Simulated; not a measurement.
# F12Mo2Pt2, PBE: a self-consistent calculation at fixed positions

Program: an electronic-structure code (development build), plane waves with its own PAW datasets. The cell is a known structure type with other elements put in, at an estimated volume. It was generated, and needn't be a real material.

## Input

Lengths are in Å, energies in eV and positions fractional. Keys for the starting density, mixing and convergence are left out.

```yaml
crystal:
  lattice:
    - [4.9846812, 0.0, 0.0]
    - [-2.4923406, 4.31686254, 0.0]
    - [-4.9846812, 2.87790903, 9.49471676]
  atoms:
    - { symbol: F, position: [0.248, 0.085, 0.3935] }
    - { symbol: F, position: [0.248, 0.085, 0.8935] }
    - { symbol: F, position: [0.915, 0.376, 0.3935] }
    - { symbol: F, position: [0.915, 0.376, 0.8935] }
    - { symbol: F, position: [0.624, 0.752, 0.3935] }
    - { symbol: F, position: [0.624, 0.752, 0.8935] }
    - { symbol: F, position: [0.752, 0.915, 0.1065] }
    - { symbol: F, position: [0.752, 0.915, 0.6065] }
    - { symbol: F, position: [0.085, 0.624, 0.1065] }
    - { symbol: F, position: [0.085, 0.624, 0.6065] }
    - { symbol: F, position: [0.376, 0.248, 0.1065] }
    - { symbol: F, position: [0.376, 0.248, 0.6065] }
    - { symbol: Mo, position: [0.5, 0.5, 0.25] }
    - { symbol: Mo, position: [0.5, 0.5, 0.75] }
    - { symbol: Pt, position: [0.0, 0.0, 0.0] }
    - { symbol: Pt, position: [0.0, 0.0, 0.5] }
kpoints:
  mp_grid: { grid: [4, 4, 2], shift: [0.0, 0.0, 0.5] }
magnetization:
  spin_polarized: false
scf:
  occupations: { method: fermi_dirac, width: 0.0369 }
hamiltonian:
  pseudopotentials: { kind: paw }
  xc: pbe
basis:
  ecutwfc: 420
```

## Result

- Free energy: -44643.6307 eV per cell, -2790.2269 eV per atom (its zero depends on the PAW datasets)
- Energy extrapolated to zero smearing: -44643.5586 eV per cell
- Valence electrons: 148
- k-points at the start of the run: 6
- Spin: not polarised

Electrons near each atom are the smooth valence density's integral over a sphere (radii in Å: F 0.96, Mo 1.40, Pt 1.40). The spheres may overlap, only waves up to 11 Å⁻¹ are summed, and the values aren't ionic charges.

| Atom | Electrons |
|---|---|
| F 1 | 6.80 |
| F 2 | 6.80 |
| F 3 | 6.80 |
| F 4 | 6.80 |
| F 5 | 6.80 |
| F 6 | 6.80 |
| F 7 | 6.80 |
| F 8 | 6.80 |
| F 9 | 6.80 |
| F 10 | 6.80 |
| F 11 | 6.80 |
| F 12 | 6.80 |
| Mo 13 | 12.43 |
| Mo 14 | 12.43 |
| Pt 15 | 18.54 |
| Pt 16 | 18.54 |

Long-wave Fourier components of the smooth valence density, as its integral over the cell times exp(-iG·r), in electrons:

| h k l | d, Å | Re | Im |
|---|---|---|---|
| 0 0 2 | 4.747 | 24.7 | 0.00 |
| 0 1 0 | 4.131 | 10.9 | 0.00 |
| 1 0 0 | 4.131 | 10.9 | 0.00 |
| 1 -1 -2 | 4.131 | 10.9 | 0.00 |
| 0 1 2 | 3.692 | 48.7 | 0.00 |
| 1 -1 0 | 3.692 | 48.7 | 0.00 |
| 1 0 -2 | 3.692 | 48.7 | 0.00 |
| 0 1 -2 | 2.747 | 30.2 | 0.00 |
| 1 0 2 | 2.747 | 30.2 | 0.00 |
| 1 -1 -4 | 2.747 | 30.2 | 0.00 |
| 1 1 0 | 2.492 | 1.80 | 0.00 |
| 1 -2 -2 | 2.492 | 1.80 | 0.00 |
| 2 -1 -2 | 2.492 | 1.80 | 0.00 |
| 0 1 4 | 2.377 | 3.80 | 0.00 |

This state isn't known to be the ground state.
